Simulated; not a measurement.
# Au3In3Sm3, PBE: a self-consistent calculation at fixed positions

Program: an electronic-structure code (development build), plane waves with its own PAW datasets. The cell is strained, with displaced atoms. It was generated, and needn't be a real material.

## Input

Lengths are in Å, energies in eV and positions fractional. Keys for the starting density, mixing and convergence are left out.

```yaml
crystal:
  lattice:
    - [3.921856, 6.820423, 0.020437]
    - [-3.867086, 6.788802, -0.009952]
    - [0.015923, 0.003172, 4.112814]
  atoms:
    - { symbol: Au, position: [0.336834, 0.326391, 0.016741] }
    - { symbol: Au, position: [0.661239, 0.67085, 0.020468] }
    - { symbol: In, position: [0.250003, 0.749135, 0.975742] }
    - { symbol: In, position: [0.754048, 0.003237, 0.996478] }
    - { symbol: In, position: [0.995257, 0.234946, 0.003405] }
    - { symbol: Sm, position: [0.579823, 0.414798, 0.498494] }
    - { symbol: Sm, position: [0.407717, 0.99407, 0.492577] }
    - { symbol: Sm, position: [0.001705, 0.574134, 0.499169] }
    - { symbol: Au, position: [0.995184, 0.994979, 0.508107] }
kpoints:
  mp_grid: { grid: [3, 3, 5], shift: [0.0, 0.5, 0.5] }
magnetization:
  spin_polarized: false
scf:
  occupations: { method: fermi_dirac }
  lower_state_search: "off"
hamiltonian:
  pseudopotentials: { kind: paw }
  xc: pbe
basis:
  ecutwfc: 420
```

## Result

- Free energy: -80967.9286 eV per cell, -8996.4365 eV per atom (its zero depends on the PAW datasets)
- Energy extrapolated to zero smearing: -80966.6917 eV per cell
- Valence electrons: 144
- k-points at the start of the run: 23
- Spin: not polarised

Electrons near each atom are the smooth valence density's integral over a sphere (radii in Å: Au 1.40, In 1.40, Sm 1.40). The spheres may overlap, only waves up to 11 Å⁻¹ are summed, and the values aren't ionic charges.

| Atom | Electrons |
|---|---|
| Au 1 | 17.89 |
| Au 2 | 17.89 |
| In 3 | 11.53 |
| In 4 | 11.53 |
| In 5 | 11.53 |
| Sm 6 | 13.68 |
| Sm 7 | 13.68 |
| Sm 8 | 13.66 |
| Au 9 | 17.99 |

Long-wave Fourier components of the smooth valence density, as its integral over the cell times exp(-iG·r), in electrons:

| h k l | d, Å | Re | Im |
|---|---|---|---|
| 1 1 0 | 6.804 | 3.45 | -0.25 |
| 1 0 0 | 6.783 | 1.05 | -0.33 |
| 0 1 0 | 6.736 | 3.10 | -0.11 |
| 0 0 1 | 4.113 | 9.43 | -1.92 |
| 2 1 0 | 3.934 | 19.5 | 4.13 |
| 1 2 0 | 3.906 | 22.6 | -2.65 |
| 1 -1 0 | 3.894 | 20.4 | -1.14 |
| 1 0 1 | 3.529 | -10.1 | 3.16 |
| 1 1 1 | 3.522 | -10.6 | 3.85 |
| 0 1 -1 | 3.520 | -7.55 | -2.53 |
| 1 1 -1 | 3.517 | -8.71 | -3.92 |
| 1 0 -1 | 3.505 | -12.3 | -1.94 |
| 0 1 1 | 3.501 | -10.0 | 1.40 |
| 2 2 0 | 3.402 | 10.5 | 1.93 |

This state isn't known to be the ground state.
